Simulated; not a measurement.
# S4Fe2K2, r2SCAN: a self-consistent calculation at fixed positions

Program: an electronic-structure code (development build), plane waves with its own PAW datasets. The cell matches entry 1527168 of the Crystallography Open Database, at 0.987 times its volume per atom.

## Input

Lengths are in Å, energies in eV and positions fractional. Keys for the starting density, mixing and convergence are left out.

```yaml
crystal:
  lattice:
    - [3.50946866, 5.61514985, 0.0]
    - [3.50946866, -5.61514985, 0.0]
    - [2.05738493, 0.0, -4.96696841]
  atoms:
    - { symbol: S, position: [0.306, 0.084, 0.9] }
    - { symbol: S, position: [0.916, 0.694, 0.6] }
    - { symbol: S, position: [0.694, 0.916, 0.1] }
    - { symbol: S, position: [0.084, 0.306, 0.4] }
    - { symbol: Fe, position: [0.992, 0.008, 0.75] }
    - { symbol: Fe, position: [0.008, 0.992, 0.25] }
    - { symbol: K, position: [0.355, 0.645, 0.75] }
    - { symbol: K, position: [0.645, 0.355, 0.25] }
kpoints:
  mp_grid: { grid: [3, 3, 4], shift: [0.0, 0.0, 0.0] }
magnetization:
  spin_polarized: true
scf:
  occupations: { method: fermi_dirac }
hamiltonian:
  pseudopotentials: { kind: paw }
  xc: r2scan
basis:
  ecutwfc: 500
```

## Result

- Free energy: -15688.2860 eV per cell, -1961.0358 eV per atom (its zero depends on the PAW datasets)
- Energy extrapolated to zero smearing: -15688.2854 eV per cell
- Valence electrons: 74
- k-points at the start of the run: 19 (the crystal's symmetry wasn't imposed)
- Spin: collinear
- Total spin moment of the cell: about 0.0 μB

Electrons near each atom are the smooth valence density's integral over a sphere (radii in Å: S 1.32, Fe 1.40, K 1.40). The spheres may overlap, only waves up to 11 Å⁻¹ are summed, and the values aren't ionic charges. The spin moments are the program's own, from other spheres that don't overlap.

| Atom | Electrons | Spin moment, μB |
|---|---|---|
| S 1 | 5.43 | -0.01 |
| S 2 | 5.43 | -0.01 |
| S 3 | 5.43 | 0.01 |
| S 4 | 5.43 | 0.01 |
| Fe 5 | 15.89 | 3.20 |
| Fe 6 | 15.89 | -3.20 |
| K 7 | 7.82 | 0.00 |
| K 8 | 7.82 | 0.00 |

Long-wave Fourier components of the smooth valence density, as its integral over the cell times exp(-iG·r), in electrons:

| h k l | d, Å | Re | Im |
|---|---|---|---|
| 0 1 0 | 5.616 | 24.5 | 0.00 |
| 1 0 0 | 5.616 | 24.5 | 0.00 |
| 1 -1 0 | 5.615 | 28.1 | 0.00 |
| 0 1 1 | 4.542 | -2.91 | 0.00 |
| 1 0 1 | 4.542 | 2.91 | 0.00 |
| 1 -1 1 | 3.720 | -5.71 | 0.00 |
| 1 -1 -1 | 3.720 | 5.71 | 0.00 |
| 1 1 0 | 3.242 | 25.2 | 0.00 |
| 1 -2 0 | 3.242 | 31.0 | 0.00 |
| 2 -1 0 | 3.242 | 31.0 | 0.00 |
| 0 1 -1 | 3.227 | 14.7 | 0.00 |
| 1 0 -1 | 3.227 | -14.7 | 0.00 |
| 1 -2 -1 | 2.989 | 4.53 | 0.00 |
| 2 -1 1 | 2.989 | -4.53 | 0.00 |

This state isn't known to be the ground state.
